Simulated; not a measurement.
# Ru5Sm2B4, r2SCAN: a self-consistent calculation at fixed positions

Program: an electronic-structure code (development build), plane waves with its own PAW datasets. The cell is a known structure type with other elements put in, at an estimated volume. It was generated, and needn't be a real material.

## Input

Lengths are in Å, energies in eV and positions fractional. Keys for the starting density, mixing and convergence are left out.

```yaml
crystal:
  lattice:
    - [0.0, 5.524276, 0.0]
    - [5.019245, -2.762138, 0.0]
    - [1.20163, 2.762138, -5.761402]
  atoms:
    - { symbol: Ru, position: [0.466, 0.294, 0.862] }
    - { symbol: Ru, position: [0.034, 0.706, 0.138] }
    - { symbol: Ru, position: [0.534, 0.706, 0.138] }
    - { symbol: Ru, position: [0.966, 0.294, 0.862] }
    - { symbol: Sm, position: [0.0833, 0.8315, 0.6649] }
    - { symbol: Sm, position: [0.9167, 0.1685, 0.3351] }
    - { symbol: B, position: [0.381, 0.603, 0.841] }
    - { symbol: B, position: [0.619, 0.397, 0.159] }
    - { symbol: B, position: [0.459, 0.057, 0.139] }
    - { symbol: B, position: [0.541, 0.943, 0.861] }
    - { symbol: Ru, position: [0.5, 0.5, 0.5] }
kpoints:
  mp_grid: { grid: [4, 4, 3], shift: [0.5, 0.5, 0.5] }
magnetization:
  spin_polarized: false
scf:
  occupations: { method: fermi_dirac }
  lower_state_search: standard
hamiltonian:
  pseudopotentials: { kind: paw }
  xc: r2scan
basis:
  ecutwfc: 500
```

## Result

- Free energy: -46588.2173 eV per cell, -4235.2925 eV per atom (its zero depends on the PAW datasets)
- Energy extrapolated to zero smearing: -46587.9723 eV per cell
- Valence electrons: 124
- k-points at the start of the run: 24
- Spin: not polarised

Electrons near each atom are the smooth valence density's integral over a sphere (radii in Å: Ru 1.40, Sm 1.40, B 1.15). The spheres may overlap, only waves up to 11 Å⁻¹ are summed, and the values aren't ionic charges.

| Atom | Electrons |
|---|---|
| Ru 1 | 15.47 |
| Ru 2 | 15.48 |
| Ru 3 | 15.47 |
| Ru 4 | 15.48 |
| Sm 5 | 13.69 |
| Sm 6 | 13.69 |
| B 7 | 3.32 |
| B 8 | 3.32 |
| B 9 | 3.16 |
| B 10 | 3.16 |
| Ru 11 | 15.38 |

Long-wave Fourier components of the smooth valence density, as its integral over the cell times exp(-iG·r), in electrons:

| h k l | d, Å | Re | Im |
|---|---|---|---|
| 0 0 1 | 5.761 | 14.4 | 0.00 |
| 0 1 0 | 4.913 | -14.9 | 0.00 |
| 1 0 1 | 4.610 | 9.77 | 0.00 |
| 1 -1 0 | 4.610 | 9.77 | 0.00 |
| 1 0 0 | 4.293 | 0.53 | 0.00 |
| 1 -1 1 | 4.293 | 0.52 | 0.00 |
| 0 1 1 | 4.184 | 14.6 | 0.00 |
| 0 1 -1 | 3.410 | -15.5 | 0.00 |
| 1 0 2 | 3.161 | -23.0 | 0.00 |
| 1 -1 -1 | 3.161 | -23.0 | 0.00 |
| 0 0 2 | 2.881 | -6.41 | 0.00 |
| 1 0 -1 | 2.866 | -8.54 | 0.00 |
| 1 -1 2 | 2.866 | -8.54 | 0.00 |
| 1 1 1 | 2.855 | -23.8 | 0.00 |

This state isn't known to be the ground state.
